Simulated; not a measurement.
# PbRu, PBEsol: a self-consistent calculation at fixed positions

Program: an electronic-structure code (development build), plane waves with its own PAW datasets. The cell is a known structure type with other elements put in, at an estimated volume. It was generated, and needn't be a real material.

## Input

Lengths are in Å, energies in eV and positions fractional. Keys for the starting density, mixing and convergence are left out.

```yaml
crystal:
  lattice:
    - [3.097386, 0.0, 0.0]
    - [0.0, 3.097386, 0.0]
    - [0.0, 0.0, 3.987715]
  atoms:
    - { symbol: Pb, position: [0.0, 0.0, 0.0] }
    - { symbol: Ru, position: [0.5, 0.5, 0.5] }
kpoints:
  mp_grid: { grid: [6, 6, 5], shift: [0.0, 0.0, 0.0] }
magnetization:
  spin_polarized: false
scf:
  occupations: { method: fermi_dirac, width: 0.01 }
  lower_state_search: "off"
hamiltonian:
  pseudopotentials: { kind: paw }
  xc: pbesol
basis:
  ecutwfc: 420
```

## Result

- Free energy: -17570.0351 eV per cell, -8785.0176 eV per atom (its zero depends on the PAW datasets)
- Energy extrapolated to zero smearing: -17570.0340 eV per cell
- Valence electrons: 30
- k-points at the start of the run: 30
- Spin: not polarised

Electrons near each atom are the smooth valence density's integral over a sphere (radii in Å: Pb 1.40, Ru 1.40). The spheres may overlap, only waves up to 11 Å⁻¹ are summed, and the values aren't ionic charges.

| Atom | Electrons |
|---|---|
| Pb 1 | 12.18 |
| Ru 2 | 14.98 |

Long-wave Fourier components of the smooth valence density, as its integral over the cell times exp(-iG·r), in electrons:

| h k l | d, Å | Re | Im |
|---|---|---|---|
| 0 0 1 | 3.988 | -2.40 | 0.00 |
| 0 1 0 | 3.097 | -2.23 | 0.00 |
| 1 0 0 | 3.097 | -2.23 | 0.00 |
| 0 1 1 | 2.446 | 13.6 | 0.00 |
| 0 1 -1 | 2.446 | 13.6 | 0.00 |
| 1 0 1 | 2.446 | 13.6 | 0.00 |
| 1 0 -1 | 2.446 | 13.6 | 0.00 |
| 1 1 0 | 2.190 | 11.7 | 0.00 |
| 1 -1 0 | 2.190 | 11.7 | 0.00 |
| 0 0 2 | 1.994 | 9.89 | 0.00 |
| 1 1 1 | 1.920 | -1.44 | 0.00 |
| 1 1 -1 | 1.920 | -1.44 | 0.00 |
| 1 -1 1 | 1.920 | -1.44 | 0.00 |
| 1 -1 -1 | 1.920 | -1.44 | 0.00 |

This state isn't known to be the ground state.
